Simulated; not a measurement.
# Br2Ti, HSE06: a self-consistent calculation at fixed positions

Program: an electronic-structure code (development build), plane waves with its own PAW datasets. The cell is strained, with displaced atoms. It was generated, and needn't be a real material.

## Input

Lengths are in Å, energies in eV and positions fractional. Keys for the starting density, mixing and convergence are left out.

```yaml
crystal:
  lattice:
    - [3.492392, 0.030087, 0.006227]
    - [-1.72014, 2.996061, -0.014286]
    - [0.011139, -0.023079, 6.279496]
  atoms:
    - { symbol: Br, position: [0.316851, 0.676283, 0.299522] }
    - { symbol: Br, position: [0.655034, 0.351773, 0.737901] }
    - { symbol: Ti, position: [0.037101, 0.025467, 0.014447] }
kpoints:
  mp_grid: { grid: [4, 4, 2], shift: [0, 0, 0] }
magnetization:
  spin_polarized: false
scf:
  occupations: { method: fermi_dirac }
hamiltonian:
  pseudopotentials: { kind: paw }
  xc: hse06
basis:
  ecutwfc: 420
```

## Result

The hybrid ran on the mesh above. Its free energy and density were then corrected to a 6×6×3 mesh, by adding the change that a PBE run showed between the two meshes.

- Free energy: -8071.8818 eV per cell, -2690.6273 eV per atom (its zero depends on the PAW datasets)
- Valence electrons: 26
- k-points at the start of the run: 20
- Spin: not polarised

Electrons near each atom are the smooth valence density's integral over a sphere (radii in Å: Br 1.40, Ti 1.40). The spheres may overlap, only waves up to 11 Å⁻¹ are summed, and the values aren't ionic charges.

| Atom | Electrons |
|---|---|
| Br 1 | 6.18 |
| Br 2 | 6.19 |
| Ti 3 | 10.71 |

Long-wave Fourier components of the smooth valence density, as its integral over the cell times exp(-iG·r), in electrons:

| h k l | d, Å | Re | Im |
|---|---|---|---|
| 0 0 1 | 6.279 | 8.17 | -0.69 |
| 0 0 2 | 3.140 | 1.74 | 0.01 |
| 1 0 0 | 3.044 | 4.32 | -1.97 |
| 0 1 0 | 3.011 | 4.11 | -0.89 |
| 1 -1 0 | 2.998 | 4.50 | -1.02 |
| 1 0 -1 | 2.740 | 11.0 | -0.07 |
| 1 0 1 | 2.738 | 2.77 | -2.09 |
| 0 1 -1 | 2.723 | 3.12 | -0.57 |
| 1 -1 1 | 2.713 | 10.9 | -0.84 |
| 0 1 1 | 2.707 | 10.6 | -2.51 |
| 1 -1 -1 | 2.699 | 3.32 | -0.93 |
| 1 0 -2 | 2.186 | 5.65 | -0.17 |
| 1 0 2 | 2.185 | 6.78 | -2.48 |
| 0 1 -2 | 2.181 | 7.05 | 0.38 |

A later search on this cell and these settings reached a state 47 meV per atom lower, so the state above isn't the ground state.
